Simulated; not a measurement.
# ZnPtC6N6, PBE: a self-consistent calculation at fixed positions

Program: an electronic-structure code (development build), plane waves with its own PAW datasets. The cell is disordered. It was generated, and needn't be a real material.

## Input

Lengths are in Å, energies in eV and positions fractional. Keys for the starting density, mixing and convergence are left out.

```yaml
crystal:
  lattice:
    - [5.843771, -0.69672, -0.830629]
    - [-0.327894, 6.813659, -1.2692]
    - [0.715191, 0.975039, 7.728645]
  atoms:
    - { symbol: Zn, position: [0.923856, 0.035105, 0.841175] }
    - { symbol: Pt, position: [0.081596, 0.521624, 0.695051] }
    - { symbol: C, position: [0.180335, 0.764759, 0.065134] }
    - { symbol: C, position: [0.605097, 0.701266, 0.258194] }
    - { symbol: C, position: [0.326322, 0.338701, 0.017859] }
    - { symbol: C, position: [0.53106, 0.800312, 0.590274] }
    - { symbol: C, position: [0.012793, 0.126066, 0.239551] }
    - { symbol: C, position: [0.579978, 0.668045, 0.909014] }
    - { symbol: "N", position: [0.688563, 0.140203, 0.463059] }
    - { symbol: "N", position: [0.189692, 0.504527, 0.302603] }
    - { symbol: "N", position: [0.53228, 0.049252, 0.140494] }
    - { symbol: "N", position: [0.847221, 0.427224, 0.05722] }
    - { symbol: "N", position: [0.578837, 0.313874, 0.748812] }
    - { symbol: "N", position: [0.25816, 0.083108, 0.554256] }
kpoints:
  mp_grid: { grid: [3, 3, 3], shift: [0.5, 0.0, 0.0] }
magnetization:
  spin_polarized: false
scf:
  occupations: { method: fermi_dirac, width: 0.0323 }
  lower_state_search: "off"
hamiltonian:
  pseudopotentials: { kind: paw }
  xc: pbe
basis:
  ecutwfc: 420
```

## Result

- Free energy: -19576.1954 eV per cell, -1398.2997 eV per atom (its zero depends on the PAW datasets)
- Energy extrapolated to zero smearing: -19576.1642 eV per cell
- Valence electrons: 84
- k-points at the start of the run: 14
- Spin: not polarised

Electrons near each atom are the smooth valence density's integral over a sphere (radii in Å: Zn 1.40, Pt 1.40, C 1.06, N 1.02). The spheres may overlap, only waves up to 11 Å⁻¹ are summed, and the values aren't ionic charges.

| Atom | Electrons |
|---|---|
| Zn 1 | 10.53 |
| Pt 2 | 16.31 |
| C 3 | 2.78 |
| C 4 | 2.76 |
| C 5 | 2.77 |
| C 6 | 2.79 |
| C 7 | 2.75 |
| C 8 | 2.80 |
| N 9 | 4.00 |
| N 10 | 4.03 |
| N 11 | 4.03 |
| N 12 | 4.01 |
| N 13 | 4.02 |
| N 14 | 4.01 |

Long-wave Fourier components of the smooth valence density, as its integral over the cell times exp(-iG·r), in electrons:

| h k l | d, Å | Re | Im |
|---|---|---|---|
| 0 0 1 | 7.787 | 4.12 | 15.2 |
| 0 1 0 | 6.856 | -5.36 | -5.91 |
| 1 0 0 | 5.873 | 11.2 | -2.54 |
| 0 1 -1 | 5.340 | 0.36 | 6.38 |
| 0 1 1 | 4.971 | 2.21 | -5.24 |
| 1 0 -1 | 4.860 | 1.46 | -7.27 |
| 1 -1 0 | 4.806 | -10.4 | 13.4 |
| 1 0 1 | 4.534 | 2.24 | 18.0 |
| 1 1 0 | 4.180 | -3.47 | 8.41 |
| 1 -1 -1 | 4.106 | 9.26 | 0.00 |
| 1 -1 1 | 4.074 | 6.14 | -2.87 |
| 0 0 2 | 3.893 | -10.9 | -6.98 |
| 1 1 -1 | 3.838 | 16.0 | -3.73 |
| 1 1 1 | 3.545 | 0.87 | -0.74 |

This state isn't known to be the ground state.
